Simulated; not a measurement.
# AgBiSe2, a composed functional: a self-consistent calculation at fixed positions

Program: an electronic-structure code (development build), plane waves with its own PAW datasets. The cell matches entry 9011022 of the Crystallography Open Database, at 1.048 times its volume per atom.

## Input

Lengths are in Å, energies in eV and positions fractional. Keys for the starting density, mixing and convergence are left out.

```yaml
crystal:
  lattice:
    - [1.254276, -4.03941, 0.0]
    - [0.0, 2.214429, -3.60366]
    - [5.877381, 4.03941, 0.0]
  atoms:
    - { symbol: Ag, position: [0.0, 0.0, 0.0] }
    - { symbol: Bi, position: [0.5, 0.5, 0.5] }
    - { symbol: Se, position: [0.26, 0.74, 0.78] }
    - { symbol: Se, position: [0.74, 0.26, 0.22] }
kpoints:
  mp_grid: { grid: [5, 5, 3], shift: [0.0, 0.0, 0.0] }
magnetization:
  spin_polarized: false
scf:
  occupations: { method: tetrahedron }
  lower_state_search: "off"
hamiltonian:
  pseudopotentials: { kind: paw }
  xc: { exchange: { pbe: 0.75, rpbe: 0.25 }, correlation: pbe }
basis:
  ecutwfc: 420
```

## Result

- Free energy: -30935.0719 eV per cell, -7733.7680 eV per atom (its zero depends on the PAW datasets)
- Valence electrons: 66
- k-points at the start of the run: 24
- Spin: not polarised

Electrons near each atom are the smooth valence density's integral over a sphere (radii in Å: Ag 1.40, Bi 1.40, Se 1.40). The spheres may overlap, only waves up to 11 Å⁻¹ are summed, and the values aren't ionic charges.

| Atom | Electrons |
|---|---|
| Ag 1 | 17.89 |
| Bi 2 | 12.57 |
| Se 3 | 14.92 |
| Se 4 | 14.92 |

Long-wave Fourier components of the smooth valence density, as its integral over the cell times exp(-iG·r), in electrons:

| h k l | d, Å | Re | Im |
|---|---|---|---|
| 0 0 1 | 6.700 | 10.0 | 0.00 |
| 0 1 0 | 3.604 | 3.39 | 0.00 |
| 1 0 0 | 3.604 | 3.39 | 0.00 |
| 1 -1 -1 | 3.604 | 3.39 | 0.00 |
| 0 1 1 | 3.442 | -0.70 | 0.00 |
| 1 0 -1 | 3.442 | -0.70 | 0.00 |
| 1 -1 0 | 3.442 | -0.70 | 0.00 |
| 0 0 2 | 3.350 | 0.62 | 0.00 |
| 0 1 -1 | 2.960 | 41.1 | 0.00 |
| 1 0 1 | 2.960 | 41.1 | 0.00 |
| 1 -1 -2 | 2.960 | 41.1 | 0.00 |
| 0 1 2 | 2.708 | -1.50 | 0.00 |
| 1 -1 1 | 2.708 | -1.50 | 0.00 |
| 1 0 -2 | 2.708 | -1.50 | 0.00 |

This state isn't known to be the ground state.
